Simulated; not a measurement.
# Na4Zr2S6, a composed functional: a self-consistent calculation at fixed positions

Program: an electronic-structure code (development build), plane waves with its own PAW datasets. The cell is a known structure type with other elements put in, at an estimated volume. It was generated, and needn't be a real material.

## Input

Lengths are in Å, energies in eV and positions fractional. Keys for the starting density, mixing and convergence are left out.

```yaml
crystal:
  lattice:
    - [6.766563, 0.0, 0.0]
    - [3.383282, -5.867612, 0.0]
    - [2.286346, 0.0, -6.712265]
  atoms:
    - { symbol: Na, position: [0.0, 0.0, 0.0] }
    - { symbol: Na, position: [0.1571, 0.6858, 0.5] }
    - { symbol: Na, position: [0.8429, 0.3142, 0.5] }
    - { symbol: Zr, position: [0.66845, 0.6631, 0.0] }
    - { symbol: Zr, position: [0.33155, 0.3369, 0.0] }
    - { symbol: Na, position: [0.5, 0.0, 0.5] }
    - { symbol: S, position: [0.92427, 0.6392, 0.22441] }
    - { symbol: S, position: [0.43653, 0.6392, 0.77559] }
    - { symbol: S, position: [0.07573, 0.3608, 0.77559] }
    - { symbol: S, position: [0.56347, 0.3608, 0.22441] }
    - { symbol: S, position: [0.28513, 0.0, 0.22275] }
    - { symbol: S, position: [0.71487, 0.0, 0.77725] }
kpoints:
  mp_grid: { grid: [3, 3, 3], shift: [0.0, 0.5, 0.0] }
magnetization:
  spin_polarized: false
scf:
  occupations: { method: cold, width: 0.116 }
  lower_state_search: "off"
hamiltonian:
  pseudopotentials: { kind: paw }
  xc: { exchange: b88, correlation: pbe }
basis:
  ecutwfc: 420
```

## Result

- Free energy: -19800.5088 eV per cell, -1650.0424 eV per atom (its zero depends on the PAW datasets)
- Energy extrapolated to zero smearing: -19800.5088 eV per cell
- Valence electrons: 96
- k-points at the start of the run: 10
- Spin: not polarised

Electrons near each atom are the smooth valence density's integral over a sphere (radii in Å: Na 1.40, Zr 1.40, S 1.32). The spheres may overlap, only waves up to 11 Å⁻¹ are summed, and the values aren't ionic charges.

| Atom | Electrons |
|---|---|
| Na 1 | 8.30 |
| Na 2 | 8.24 |
| Na 3 | 8.24 |
| Zr 4 | 9.81 |
| Zr 5 | 9.81 |
| Na 6 | 8.25 |
| S 7 | 5.37 |
| S 8 | 5.37 |
| S 9 | 5.37 |
| S 10 | 5.37 |
| S 11 | 5.37 |
| S 12 | 5.37 |

Long-wave Fourier components of the smooth valence density, as its integral over the cell times exp(-iG·r), in electrons:

| h k l | d, Å | Re | Im |
|---|---|---|---|
| 0 0 1 | 6.712 | 8.72 | 0.00 |
| 0 1 0 | 5.868 | -2.92 | 0.00 |
| 1 0 0 | 5.622 | -2.80 | 0.00 |
| 1 1 0 | 5.622 | -2.80 | 0.00 |
| 1 0 1 | 5.075 | -3.21 | 0.00 |
| 1 1 1 | 5.075 | -3.21 | 0.00 |
| 0 1 1 | 4.418 | -2.77 | 0.00 |
| 0 1 -1 | 4.418 | -2.77 | 0.00 |
| 1 0 -1 | 3.812 | 0.05 | 0.00 |
| 1 1 -1 | 3.812 | 0.05 | 0.00 |
| 0 0 2 | 3.356 | 22.7 | 0.00 |
| 2 1 1 | 3.339 | -2.21 | 0.00 |
| 1 2 0 | 3.338 | -1.61 | 0.00 |
| 1 -1 0 | 3.338 | -1.61 | 0.00 |

This state isn't known to be the ground state.
